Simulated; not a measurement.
# NdAu2In, r2SCAN: a self-consistent calculation at fixed positions

Program: an electronic-structure code (development build), plane waves with its own PAW datasets. The cell is a known structure type with other elements put in, then strained and with its atoms displaced. It was generated, and needn't be a real material.

## Input

Lengths are in Å, energies in eV and positions fractional. Keys for the starting density, mixing and convergence are left out.

```yaml
crystal:
  lattice:
    - [0.142186, 3.201175, 3.337591]
    - [3.444294, -0.108664, 3.58844]
    - [3.468523, 3.476254, -0.132893]
  atoms:
    - { symbol: Nd, position: [0.45149, 0.563833, 0.494478] }
    - { symbol: Au, position: [0.238593, 0.25959, 0.253156] }
    - { symbol: Au, position: [0.659625, 0.815186, 0.771275] }
    - { symbol: In, position: [0.00564, 0.030014, 0.979501] }
kpoints:
  mp_grid: { grid: [5, 5, 4], shift: [0.5, 0.0, 0.5] }
magnetization:
  spin_polarized: false
scf:
  occupations: { method: fermi_dirac, width: 0.0373 }
  lower_state_search: standard
hamiltonian:
  pseudopotentials: { kind: paw }
  xc: r2scan
basis:
  ecutwfc: 500
```

## Result

- Free energy: -39283.2088 eV per cell, -9820.8022 eV per atom (its zero depends on the PAW datasets)
- Energy extrapolated to zero smearing: -39283.1666 eV per cell
- Valence electrons: 65
- k-points at the start of the run: 50
- Spin: not polarised

Electrons near each atom are the smooth valence density's integral over a sphere (radii in Å: Nd 1.40, Au 1.40, In 1.40). The spheres may overlap, only waves up to 11 Å⁻¹ are summed, and the values aren't ionic charges.

| Atom | Electrons |
|---|---|
| Nd 1 | 11.66 |
| Au 2 | 18.02 |
| Au 3 | 18.11 |
| In 4 | 11.68 |

Long-wave Fourier components of the smooth valence density, as the integral over the cell of the density times exp(-iG·r), in electrons:

| h k l | d, Å | Re | Im |
|---|---|---|---|
| 0 0 1 | 4.126 | 2.04 | 0.77 |
| 0 1 0 | 4.081 | 5.93 | 0.57 |
| 1 1 1 | 3.924 | 1.02 | -0.33 |
| 1 0 0 | 3.708 | -5.36 | -4.91 |
| 1 1 0 | 3.511 | -10.3 | -4.93 |
| 0 1 1 | 3.381 | -8.66 | 4.54 |
| 1 0 1 | 3.374 | -9.27 | -2.84 |
| 0 1 -1 | 2.582 | 30.7 | -7.38 |
| 1 2 1 | 2.483 | 28.9 | -8.20 |
| 1 1 2 | 2.453 | 29.9 | -1.22 |
| 1 0 -1 | 2.390 | 26.4 | 7.04 |
| 1 -1 0 | 2.328 | 22.8 | 12.3 |
| 2 1 1 | 2.307 | 25.8 | 5.76 |
| 1 2 0 | 2.184 | -0.08 | -0.05 |

This state isn't known to be the ground state. Spin polarisation was switched off, and a magnetic state may lie much lower.
